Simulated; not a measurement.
# Cd2Ni4O8, a composed functional: a self-consistent calculation at fixed positions

Program: an electronic-structure code (development build), plane waves with its own PAW datasets. The cell is a known structure type with other elements put in, then strained and with its atoms displaced. It was generated, and needn't be a real material.

## Input

Lengths are in Å, energies in eV and positions fractional. Keys for the starting density, mixing and convergence are left out.

```yaml
crystal:
  lattice:
    - [-0.000249, 4.384452, 4.360758]
    - [4.392692, 0.000931, 4.359577]
    - [4.379479, 4.370058, 0.014144]
  atoms:
    - { symbol: Cd, position: [0.001651, 0.002888, 0.01359] }
    - { symbol: Cd, position: [0.246079, 0.25267, 0.251669] }
    - { symbol: Ni, position: [0.602135, 0.603441, 0.656441] }
    - { symbol: Ni, position: [0.110738, 0.634311, 0.573579] }
    - { symbol: Ni, position: [0.636235, 0.614073, 0.123965] }
    - { symbol: Ni, position: [0.658926, 0.127501, 0.624495] }
    - { symbol: O, position: [0.387681, 0.418492, 0.37396] }
    - { symbol: O, position: [0.391602, 0.833277, 0.881056] }
    - { symbol: O, position: [0.35721, 0.391051, 0.820708] }
    - { symbol: O, position: [0.904666, 0.3623, 0.843275] }
    - { symbol: O, position: [0.811765, 0.395927, 0.367187] }
    - { symbol: O, position: [0.861981, 0.853282, 0.885013] }
    - { symbol: O, position: [0.367401, 0.813914, 0.420297] }
    - { symbol: O, position: [0.91166, 0.84342, 0.383972] }
kpoints:
  mp_grid: { grid: [4, 4, 4], shift: [0.0, 0.0, 0.0] }
magnetization:
  spin_polarized: false
scf:
  occupations: { method: methfessel_paxton, width: 0.0666 }
  lower_state_search: "off"
hamiltonian:
  pseudopotentials: { kind: paw }
  xc: { exchange: { b88: 0.46, pbe: 0.54 }, correlation: pbesol }
basis:
  ecutwfc: 420
```

## Result

- Free energy: -44479.6606 eV per cell, -3177.1186 eV per atom (its zero depends on the PAW datasets)
- Energy extrapolated to zero smearing: -44479.6606 eV per cell
- Valence electrons: 160
- k-points at the start of the run: 36
- Spin: not polarised

Electrons near each atom are the smooth valence density's integral over a sphere (radii in Å: Cd 1.40, Ni 1.38, O 0.95). The spheres may overlap, only waves up to 11 Å⁻¹ are summed, and the values aren't ionic charges.

| Atom | Electrons |
|---|---|
| Cd 1 | 19.71 |
| Cd 2 | 18.76 |
| Ni 3 | 17.50 |
| Ni 4 | 18.46 |
| Ni 5 | 17.89 |
| Ni 6 | 17.55 |
| O 7 | 5.60 |
| O 8 | 5.58 |
| O 9 | 5.53 |
| O 10 | 5.65 |
| O 11 | 5.63 |
| O 12 | 5.56 |
| O 13 | 5.54 |
| O 14 | 5.75 |

Long-wave Fourier components of the smooth valence density, as its integral over the cell times exp(-iG·r), in electrons:

| h k l | d, Å | Re | Im |
|---|---|---|---|
| 1 0 0 | 5.054 | -2.97 | 7.51 |
| 1 1 1 | 5.054 | -8.44 | -11.8 |
| 0 1 0 | 5.053 | -13.2 | 8.34 |
| 0 0 1 | 5.032 | -9.15 | 4.67 |
| 0 1 1 | 4.386 | 6.24 | -0.58 |
| 1 0 1 | 4.377 | -5.51 | -1.63 |
| 1 1 0 | 4.353 | 11.8 | -0.13 |
| 1 -1 0 | 3.103 | 28.4 | 1.30 |
| 1 2 1 | 3.094 | 28.4 | 5.63 |
| 1 1 2 | 3.093 | 24.6 | 5.60 |
| 2 1 1 | 3.092 | 28.4 | -18.2 |
| 1 0 -1 | 3.085 | 26.5 | 7.95 |
| 0 1 -1 | 3.081 | 26.5 | -1.66 |
| 0 2 1 | 2.646 | 26.0 | 26.7 |

This state isn't known to be the ground state.
